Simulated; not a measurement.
# V4Ga10, PBE: a self-consistent calculation at fixed positions

Program: an electronic-structure code (development build), plane waves with its own PAW datasets. The cell is a crystal's, with a point defect. It was generated, and needn't be a real material.

## Input

Lengths are in Å, energies in eV and positions fractional. Keys for the starting density, mixing and convergence are left out.

```yaml
crystal:
  lattice:
    - [9.014281, 0.024915, 0.142383]
    - [0.024915, 9.098534, 0.021367]
    - [0.042756, 0.006416, 2.652225]
  atoms:
    - { symbol: V, position: [0.321809, 0.818007, 0.511728] }
    - { symbol: V, position: [0.180498, 0.320859, 0.487315] }
    - { symbol: V, position: [0.679996, 0.181454, 0.496207] }
    - { symbol: Ga, position: [0.823702, 0.679753, 0.503257] }
    - { symbol: V, position: [0.293794, 0.558357, 0.00821] }
    - { symbol: Ga, position: [0.441906, 0.298118, 0.988634] }
    - { symbol: Ga, position: [0.707637, 0.439957, 0.003166] }
    - { symbol: Ga, position: [0.558205, 0.708897, 0.989215] }
    - { symbol: Ga, position: [0.790347, 0.944039, 0.000648] }
    - { symbol: Ga, position: [0.938252, 0.207059, 0.001856] }
    - { symbol: Ga, position: [0.205373, 0.053269, 0.018907] }
    - { symbol: Ga, position: [0.070048, 0.790283, 0.996231] }
    - { symbol: Ga, position: [0.501876, 0.002457, 0.996186] }
    - { symbol: Ga, position: [0.996895, 0.498775, 0.990051] }
kpoints:
  mp_grid: { grid: [2, 2, 7], shift: [0.0, 0.5, 0.5] }
magnetization:
  spin_polarized: false
scf:
  occupations: { method: fermi_dirac }
  lower_state_search: "off"
hamiltonian:
  pseudopotentials: { kind: paw }
  xc: pbe
basis:
  ecutwfc: 420
```

## Result

- Free energy: -49480.0470 eV per cell, -3534.2891 eV per atom (its zero depends on the PAW datasets)
- Energy extrapolated to zero smearing: -49479.8911 eV per cell
- Valence electrons: 182
- k-points at the start of the run: 14
- Spin: not polarised

Electrons near each atom are the smooth valence density's integral over a sphere (radii in Å: V 1.40, Ga 1.40). The spheres may overlap, only waves up to 11 Å⁻¹ are summed, and the values aren't ionic charges.

| Atom | Electrons |
|---|---|
| V 1 | 12.40 |
| V 2 | 12.28 |
| V 3 | 12.36 |
| Ga 4 | 12.26 |
| V 5 | 12.16 |
| Ga 6 | 12.22 |
| Ga 7 | 12.19 |
| Ga 8 | 12.18 |
| Ga 9 | 12.15 |
| Ga 10 | 12.21 |
| Ga 11 | 12.18 |
| Ga 12 | 12.20 |
| Ga 13 | 12.34 |
| Ga 14 | 12.35 |

Long-wave Fourier components of the smooth valence density, as its integral over the cell times exp(-iG·r), in electrons:

| h k l | d, Å | Re | Im |
|---|---|---|---|
| 0 1 0 | 9.098 | -0.48 | 0.05 |
| 1 0 0 | 9.011 | -0.41 | -0.03 |
| 1 1 0 | 6.420 | -7.07 | -0.06 |
| 1 -1 0 | 6.385 | -10.5 | 0.06 |
| 0 2 0 | 4.549 | -10.3 | 0.79 |
| 2 0 0 | 4.505 | -10.9 | -0.39 |
| 1 2 0 | 4.070 | 10.3 | -0.62 |
| 1 -2 0 | 4.052 | -9.79 | 1.64 |
| 2 1 0 | 4.046 | -8.83 | -2.21 |
| 2 -1 0 | 4.029 | 6.77 | -1.04 |
| 2 2 0 | 3.210 | -12.5 | -1.11 |
| 2 -2 0 | 3.193 | -14.8 | 0.84 |
| 0 3 0 | 3.033 | 3.29 | -2.80 |
| 3 0 0 | 3.004 | -3.64 | -0.47 |

This state isn't known to be the ground state.
